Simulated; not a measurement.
# EuCl2, PBE +U with spin-orbit coupling: a self-consistent calculation at fixed positions

Program: an electronic-structure code (development build), plane waves with its own PAW datasets. The cell is a known structure type with other elements put in, at an estimated volume. It was generated, and needn't be a real material.

## Input

Lengths are in Å, energies in eV and positions fractional. Keys for the starting density, mixing and convergence are left out.

```yaml
crystal:
  lattice:
    - [0.0, 3.4636945, 3.4636945]
    - [3.4636945, 0.0, 3.4636945]
    - [3.4636945, 3.4636945, 0.0]
  atoms:
    - { symbol: Eu, position: [0.0, 0.0, 0.0] }
    - { symbol: Cl, position: [0.25, 0.25, 0.25] }
    - { symbol: Cl, position: [0.75, 0.75, 0.75] }
kpoints:
  mp_grid: { grid: [5, 5, 5], shift: [0.0, 0.0, 0.0] }
magnetization:
  noncollinear: true
  spin_orbit: true
scf:
  occupations: { method: fermi_dirac }
hamiltonian:
  pseudopotentials: { kind: paw_fr }
  xc: pbe
  hubbard:
    projectors: all-electron-ortho-atomic
    sites: [{ species: Eu, l: f, u_eff: 6.98 }]
basis:
  ecutwfc: 420
```

## Result

- Free energy: -10933.7655 eV per cell, -3644.5885 eV per atom (its zero depends on the PAW datasets)
- Energy extrapolated to zero smearing: -10933.6843 eV per cell
- Valence electrons: 31
- k-points at the start of the run: 63 (the crystal's symmetry wasn't imposed)
- Spin: spinor wavefunctions, with every site's spin moment under 0.01 μB

Electrons near each atom are the smooth valence density's integral over a sphere (radii in Å: Eu 1.40, Cl 1.28). The spheres may overlap, only waves up to 11 Å⁻¹ are summed, and the values aren't ionic charges.

| Atom | Electrons |
|---|---|
| Eu 1 | 14.70 |
| Cl 2 | 6.26 |
| Cl 3 | 6.26 |

Eigenvalues of the Hubbard occupation matrices (spin and orbital together):

- Eu 1 4f: 0.00 0.00 0.00 0.00 0.01 0.01 0.40 0.40 1.00 1.00 1.00 1.00 1.00 1.00

Long-wave Fourier components of the smooth valence density, as the integral over the cell of the density times exp(-iG·r), in electrons:

| h k l | d, Å | Re | Im |
|---|---|---|---|
| 0 0 1 | 3.999 | 11.9 | 0.00 |
| 0 1 0 | 3.999 | 11.9 | 0.00 |
| 1 0 0 | 3.999 | 11.9 | 0.00 |
| 1 1 1 | 3.999 | 11.9 | 0.00 |
| 0 1 1 | 3.464 | 2.39 | 0.00 |
| 1 0 1 | 3.464 | 2.39 | 0.00 |
| 1 1 0 | 3.464 | 2.39 | 0.00 |
| 0 1 -1 | 2.449 | 12.9 | 0.00 |
| 1 0 -1 | 2.449 | 12.9 | 0.00 |
| 1 1 2 | 2.449 | 12.9 | 0.00 |
| 1 2 1 | 2.449 | 12.9 | 0.00 |
| 1 -1 0 | 2.449 | 12.9 | 0.00 |
| 2 1 1 | 2.449 | 12.9 | 0.00 |
| 0 1 2 | 2.089 | 6.44 | 0.00 |

A later search on this cell and these settings reached a state 2671 meV per atom lower, so the state above isn't the ground state.
